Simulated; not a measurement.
# Ba2O6Ti2, r2SCAN +U: a self-consistent calculation at fixed positions

Program: an electronic-structure code (development build), plane waves with its own PAW datasets. The cell matches entry 4124842 of the Crystallography Open Database, at 1.034 times its volume per atom.

## Input

Lengths are in Å, energies in eV and positions fractional. Keys for the starting density, mixing and convergence are left out.

```yaml
crystal:
  lattice:
    - [4.07937054, 0.0, 4.07937054]
    - [0.0, 4.07937054, 0.0]
    - [4.07937054, 0.0, -4.07937054]
  atoms:
    - { symbol: Ba, position: [0.0, 0.0, 0.0] }
    - { symbol: Ba, position: [0.5, 0.0, 0.5] }
    - { symbol: O, position: [0.25, 0.5, 0.25] }
    - { symbol: O, position: [0.75, 0.5, 0.75] }
    - { symbol: O, position: [0.25, 0.5, 0.75] }
    - { symbol: O, position: [0.75, 0.5, 0.25] }
    - { symbol: O, position: [0.0, 0.0, 0.5] }
    - { symbol: O, position: [0.5, 0.0, 0.0] }
    - { symbol: Ti, position: [0.0, 0.5, 0.5] }
    - { symbol: Ti, position: [0.5, 0.5, 0.0] }
kpoints:
  mp_grid: { grid: [3, 5, 3], shift: [0.5, 0.5, 0.5] }
magnetization:
  spin_polarized: false
scf:
  occupations: { method: fermi_dirac, width: 0.0784 }
hamiltonian:
  pseudopotentials: { kind: paw }
  xc: r2scan
  hubbard: { projectors: atomic, sites: [{ species: Ti, l: d, u_eff: 5.63 }] }
basis:
  ecutwfc: 500
```

## Result

- Free energy: -20355.0370 eV per cell, -2035.5037 eV per atom (its zero depends on the PAW datasets)
- Energy extrapolated to zero smearing: -20355.0370 eV per cell
- Valence electrons: 80
- k-points at the start of the run: 9
- Spin: not polarised

Electrons near each atom are the smooth valence density's integral over a sphere (radii in Å: Ba 1.40, O 0.95, Ti 1.40). The spheres may overlap, only waves up to 11 Å⁻¹ are summed, and the values aren't ionic charges.

| Atom | Electrons |
|---|---|
| Ba 1 | 7.40 |
| Ba 2 | 7.40 |
| O 3 | 5.73 |
| O 4 | 5.73 |
| O 5 | 5.73 |
| O 6 | 5.73 |
| O 7 | 5.73 |
| O 8 | 5.73 |
| Ti 9 | 11.24 |
| Ti 10 | 11.24 |

Eigenvalues of the Hubbard occupation matrices (for one spin):

- Ti 9 3d: 0.24 0.24 0.24 0.47 0.48
- Ti 10 3d: 0.24 0.24 0.24 0.47 0.48

Long-wave Fourier components of the smooth valence density, as its integral over the cell times exp(-iG·r), in electrons:

| h k l | d, Å | Re | Im |
|---|---|---|---|
| 0 1 0 | 4.079 | -16.9 | 0.00 |
| 1 0 1 | 4.079 | -16.9 | 0.00 |
| 1 0 -1 | 4.079 | -16.9 | 0.00 |
| 0 0 2 | 2.885 | 11.1 | 0.00 |
| 1 1 1 | 2.885 | 11.1 | 0.00 |
| 1 1 -1 | 2.885 | 11.1 | 0.00 |
| 1 -1 1 | 2.885 | 11.1 | 0.00 |
| 1 -1 -1 | 2.885 | 11.1 | 0.00 |
| 2 0 0 | 2.885 | 11.1 | 0.00 |
| 0 1 2 | 2.355 | 14.8 | 0.00 |
| 0 1 -2 | 2.355 | 14.8 | 0.00 |
| 2 1 0 | 2.355 | 14.8 | 0.00 |
| 2 -1 0 | 2.355 | 14.8 | 0.00 |
| 0 2 0 | 2.040 | 30.6 | 0.00 |

This state isn't known to be the ground state.
